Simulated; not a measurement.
# Tm3SiMn3Zr2, PBE: a self-consistent calculation at fixed positions

Program: an electronic-structure code (development build), plane waves with its own PAW datasets. The cell is disordered. It was generated, and needn't be a real material.

## Input

Lengths are in Å, energies in eV and positions fractional. Keys for the starting density, mixing and convergence are left out.

```yaml
crystal:
  lattice:
    - [6.016476, 0.724882, -0.159448]
    - [-0.676699, 5.728943, 0.159594]
    - [-1.241862, -0.294754, 5.551773]
  atoms:
    - { symbol: Tm, position: [0.765687, 0.127768, 0.715234] }
    - { symbol: Tm, position: [0.48557, 0.579851, 0.601468] }
    - { symbol: Tm, position: [0.291221, 0.156984, 0.826739] }
    - { symbol: Si, position: [0.789827, 0.608483, 0.003464] }
    - { symbol: Mn, position: [0.067825, 0.725108, 0.802782] }
    - { symbol: Mn, position: [0.245507, 0.926901, 0.314836] }
    - { symbol: Mn, position: [0.433408, 0.600419, 0.095988] }
    - { symbol: Zr, position: [0.774127, 0.98567, 0.219671] }
    - { symbol: Zr, position: [0.101465, 0.363736, 0.242] }
kpoints:
  mp_grid: { grid: [3, 3, 3], shift: [0.0, 0.5, 0.5] }
magnetization:
  spin_polarized: false
scf:
  occupations: { method: fermi_dirac }
  lower_state_search: "off"
hamiltonian:
  pseudopotentials: { kind: paw }
  xc: pbe
basis:
  ecutwfc: 420
```

## Result

- Free energy: -59428.5606 eV per cell, -6603.1734 eV per atom (its zero depends on the PAW datasets)
- Energy extrapolated to zero smearing: -59427.9194 eV per cell
- Valence electrons: 142
- k-points at the start of the run: 14
- Spin: not polarised

Electrons near each atom are the smooth valence density's integral over a sphere (radii in Å: Tm 1.40, Si 1.40, Mn 1.40, Zr 1.40). The spheres may overlap, only waves up to 11 Å⁻¹ are summed, and the values aren't ionic charges.

| Atom | Electrons |
|---|---|
| Tm 1 | 21.06 |
| Tm 2 | 21.14 |
| Tm 3 | 21.01 |
| Si 4 | 3.79 |
| Mn 5 | 14.31 |
| Mn 6 | 14.32 |
| Mn 7 | 14.55 |
| Zr 8 | 10.11 |
| Zr 9 | 10.19 |

Long-wave Fourier components of the smooth valence density, as its integral over the cell times exp(-iG·r), in electrons:

| h k l | d, Å | Re | Im |
|---|---|---|---|
| 1 0 0 | 5.872 | -13.1 | -19.2 |
| 0 1 0 | 5.771 | 7.64 | 0.88 |
| 0 0 1 | 5.518 | 3.97 | 23.3 |
| 1 0 -1 | 4.636 | 15.4 | -3.61 |
| 1 1 0 | 4.120 | 25.7 | 1.53 |
| 1 -1 0 | 4.112 | 12.1 | 13.6 |
| 0 1 1 | 3.992 | 14.7 | 0.56 |
| 0 1 -1 | 3.985 | -12.0 | -5.46 |
| 1 1 -1 | 3.615 | 0.47 | 0.23 |
| 1 -1 -1 | 3.614 | -10.1 | -9.00 |
| 1 0 1 | 3.600 | -0.10 | -12.1 |
| 1 1 1 | 3.058 | -31.3 | 11.6 |
| 1 -1 1 | 3.051 | 11.2 | -4.66 |
| 2 0 0 | 2.936 | -14.8 | 9.73 |

This state isn't known to be the ground state.
